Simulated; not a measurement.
# Os2O3K4Cl8, r2SCAN: a self-consistent calculation at fixed positions

Program: an electronic-structure code (development build), plane waves with its own PAW datasets. The cell is a crystal's, with a point defect. It was generated, and needn't be a real material.

## Input

Lengths are in Å, energies in eV and positions fractional. Keys for the starting density, mixing and convergence are left out.

```yaml
crystal:
  lattice:
    - [0.02002, 6.929095, 8.65555]
    - [3.470111, -3.453675, 4.327086]
    - [3.432225, 3.444742, -4.303957]
  atoms:
    - { symbol: Os, position: [0.01517, 0.963167, 0.978829] }
    - { symbol: Os, position: [0.491479, 0.492752, 0.491724] }
    - { symbol: O, position: [0.114596, 0.108835, 0.910024] }
    - { symbol: O, position: [0.589584, 0.590969, 0.383016] }
    - { symbol: O, position: [0.901265, 0.911927, 0.152034] }
    - { symbol: K, position: [0.373153, 0.904895, 0.118075] }
    - { symbol: K, position: [0.876858, 0.387905, 0.624317] }
    - { symbol: K, position: [0.121687, 0.622403, 0.370425] }
    - { symbol: K, position: [0.618884, 0.145539, 0.871335] }
    - { symbol: Cl, position: [0.107838, 0.108066, 0.35359] }
    - { symbol: Cl, position: [0.596827, 0.623698, 0.856093] }
    - { symbol: Cl, position: [0.123802, 0.670426, 0.913203] }
    - { symbol: Cl, position: [0.61424, 0.131115, 0.364021] }
    - { symbol: Cl, position: [0.370588, 0.378688, 0.158104] }
    - { symbol: Cl, position: [0.889081, 0.888661, 0.695203] }
    - { symbol: Cl, position: [0.383806, 0.842857, 0.602825] }
    - { symbol: Cl, position: [0.901202, 0.344043, 0.114157] }
kpoints:
  mp_grid: { grid: [2, 3, 3], shift: [0.0, 0.0, 0.5] }
magnetization:
  spin_polarized: false
scf:
  occupations: { method: fermi_dirac }
  lower_state_search: "off"
hamiltonian:
  pseudopotentials: { kind: paw }
  xc: r2scan
total_charge: 1
basis:
  ecutwfc: 500
```

## Result

- Free energy: -39354.0681 eV per cell, -2314.9452 eV per atom (its zero depends on the PAW datasets)
- Energy extrapolated to zero smearing: -39353.9013 eV per cell
- Valence electrons: 141
- k-points at the start of the run: 10
- Spin: not polarised

Electrons near each atom are the smooth valence density's integral over a sphere (radii in Å: Os 1.40, O 0.95, K 1.40, Cl 1.28). The spheres may overlap, only waves up to 11 Å⁻¹ are summed, and the values aren't ionic charges.

| Atom | Electrons |
|---|---|
| Os 1 | 16.02 |
| Os 2 | 15.43 |
| O 3 | 5.59 |
| O 4 | 5.62 |
| O 5 | 5.46 |
| K 6 | 7.82 |
| K 7 | 7.79 |
| K 8 | 7.81 |
| K 9 | 7.80 |
| Cl 10 | 6.33 |
| Cl 11 | 6.29 |
| Cl 12 | 6.68 |
| Cl 13 | 6.25 |
| Cl 14 | 6.35 |
| Cl 15 | 6.57 |
| Cl 16 | 6.34 |
| Cl 17 | 6.28 |

Long-wave Fourier components of the smooth valence density, as its integral over the cell times exp(-iG·r), in electrons:

| h k l | d, Å | Re | Im |
|---|---|---|---|
| 1 0 0 | 10.817 | 4.77 | -1.50 |
| 0 1 0 | 5.829 | 5.61 | 4.46 |
| 0 0 1 | 5.796 | 6.14 | -5.59 |
| 1 1 0 | 5.411 | 35.1 | -2.55 |
| 2 0 0 | 5.408 | 38.5 | -6.19 |
| 0 1 -1 | 5.390 | 36.1 | -3.62 |
| 1 0 -1 | 5.376 | 34.9 | -7.38 |
| 1 1 -1 | 5.312 | -3.90 | 3.29 |
| 1 -1 0 | 4.891 | 13.6 | -4.39 |
| 1 0 1 | 4.878 | 14.0 | -0.76 |
| 1 -1 1 | 4.450 | 4.90 | -7.63 |
| 2 1 -1 | 4.322 | 24.0 | 1.78 |
| 2 1 0 | 4.227 | -2.23 | 4.10 |
| 2 0 -1 | 4.206 | -2.33 | -0.48 |

This state isn't known to be the ground state.
